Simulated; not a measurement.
# P2Y2, a composed functional: a self-consistent calculation at fixed positions

Program: an electronic-structure code (development build), plane waves with its own PAW datasets. The cell is a known structure type with other elements put in, at an estimated volume, with no exact symmetry. It was generated, and needn't be a real material.

## Input

Lengths are in Å, energies in eV and positions fractional. Keys for the starting density, mixing and convergence are left out.

```yaml
crystal:
  lattice:
    - [-5.77681286, 2.89036984, 2.88892222]
    - [2.88907159, -7.02e-06, 2.89025957]
    - [2.88850016, 2.8899919, 0.00056542]
  atoms:
    - { symbol: P, position: [0.023231, 0.94444, 0.013295] }
    - { symbol: P, position: [0.539623, 0.529022, 0.461151] }
    - { symbol: "Y", position: [0.278517, 0.79739, 0.743767] }
    - { symbol: "Y", position: [0.769592, 0.213243, 0.293228] }
kpoints:
  mp_grid: { grid: [3, 5, 5], shift: [0.5, 0.0, 0.0] }
magnetization:
  spin_polarized: false
scf:
  occupations: { method: fermi_dirac }
  lower_state_search: "off"
hamiltonian:
  pseudopotentials: { kind: paw }
  xc:
    exchange: { pbe: { weight: 1.0, kappa: 0.961, mu: 0.2492 } }
    correlation: lyp
basis:
  ecutwfc: 420
```

## Result

- Free energy: -9268.7909 eV per cell, -2317.1977 eV per atom (its zero depends on the PAW datasets)
- Energy extrapolated to zero smearing: -9268.7861 eV per cell
- Valence electrons: 32
- k-points at the start of the run: 38
- Spin: not polarised

Electrons near each atom are the smooth valence density's integral over a sphere (radii in Å: P 1.39, Y 1.40). The spheres may overlap, only waves up to 11 Å⁻¹ are summed, and the values aren't ionic charges.

| Atom | Electrons |
|---|---|
| P 1 | 4.64 |
| P 2 | 4.69 |
| Y 3 | 8.82 |
| Y 4 | 8.87 |

Long-wave Fourier components of the smooth valence density, as its integral over the cell times exp(-iG·r), in electrons:

| h k l | d, Å | Re | Im |
|---|---|---|---|
| 1 0 0 | 6.673 | -0.41 | 0.51 |
| 0 1 0 | 3.485 | 3.10 | 1.24 |
| 0 0 1 | 3.485 | -1.83 | -0.64 |
| 1 -1 -1 | 3.484 | -1.10 | -0.26 |
| 1 -1 0 | 3.337 | -6.92 | 0.05 |
| 0 1 1 | 3.337 | -6.92 | 2.54 |
| 2 0 0 | 3.336 | -6.88 | 1.68 |
| 1 0 -1 | 3.336 | -7.12 | -0.90 |
| 1 0 1 | 2.890 | 13.0 | -3.02 |
| 1 1 0 | 2.890 | 12.7 | -2.15 |
| 2 -1 -1 | 2.889 | 12.8 | -3.42 |
| 1 1 1 | 2.652 | 1.20 | 0.05 |
| 2 -1 0 | 2.652 | -2.05 | 0.09 |
| 2 0 -1 | 2.651 | 2.20 | 0.27 |

This state isn't known to be the ground state.
